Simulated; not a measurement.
# I2P2, r2SCAN: a self-consistent calculation at fixed positions

Program: an electronic-structure code (development build), plane waves with its own PAW datasets. The cell is a known structure type with other elements put in, at an estimated volume. It was generated, and needn't be a real material.

## Input

Lengths are in Å, energies in eV and positions fractional. Keys for the starting density, mixing and convergence are left out.

```yaml
crystal:
  lattice:
    - [2.381649, 4.125134, 0.0]
    - [-2.381649, 4.125134, 0.0]
    - [0.0, 0.0, 6.018651]
  atoms:
    - { symbol: I, position: [0.0, 0.0, 0.0] }
    - { symbol: I, position: [0.0, 0.0, 0.5] }
    - { symbol: P, position: [0.33333, 0.33334, 0.25] }
    - { symbol: P, position: [0.66666, 0.66667, 0.75] }
kpoints:
  mp_grid: { grid: [4, 4, 3], shift: [0.0, 0.0, 0.0] }
magnetization:
  spin_polarized: false
scf:
  occupations: { method: fermi_dirac }
  lower_state_search: "off"
hamiltonian:
  pseudopotentials: { kind: paw }
  xc: r2scan
basis:
  ecutwfc: 500
```

## Result

- Free energy: -16568.4307 eV per cell, -4142.1077 eV per atom (its zero depends on the PAW datasets)
- Energy extrapolated to zero smearing: -16568.3738 eV per cell
- Valence electrons: 44
- k-points at the start of the run: 8
- Spin: not polarised

Electrons near each atom are the smooth valence density's integral over a sphere (radii in Å: I 1.40, P 1.39). The spheres may overlap, only waves up to 11 Å⁻¹ are summed, and the values aren't ionic charges.

| Atom | Electrons |
|---|---|
| I 1 | 14.93 |
| I 2 | 14.93 |
| P 3 | 3.91 |
| P 4 | 3.91 |

Long-wave Fourier components of the smooth valence density, as its integral over the cell times exp(-iG·r), in electrons:

| h k l | d, Å | Re | Im |
|---|---|---|---|
| 0 1 0 | 4.125 | 22.1 | 0.00 |
| 1 0 0 | 4.125 | 22.1 | 0.00 |
| 1 1 0 | 4.125 | 22.1 | 0.00 |
| 0 1 1 | 3.403 | -3.72 | 0.00 |
| 0 1 -1 | 3.403 | 3.72 | 0.00 |
| 1 0 1 | 3.403 | -3.72 | 0.00 |
| 1 0 -1 | 3.403 | 3.72 | 0.00 |
| 1 1 1 | 3.403 | 3.72 | 0.00 |
| 1 1 -1 | 3.403 | -3.72 | 0.00 |
| 0 0 2 | 3.009 | 16.9 | 0.00 |
| 0 1 2 | 2.431 | 17.2 | 0.00 |
| 0 1 -2 | 2.431 | 17.2 | 0.00 |
| 1 0 2 | 2.431 | 17.2 | 0.00 |
| 1 0 -2 | 2.431 | 17.2 | 0.00 |

This state isn't known to be the ground state.
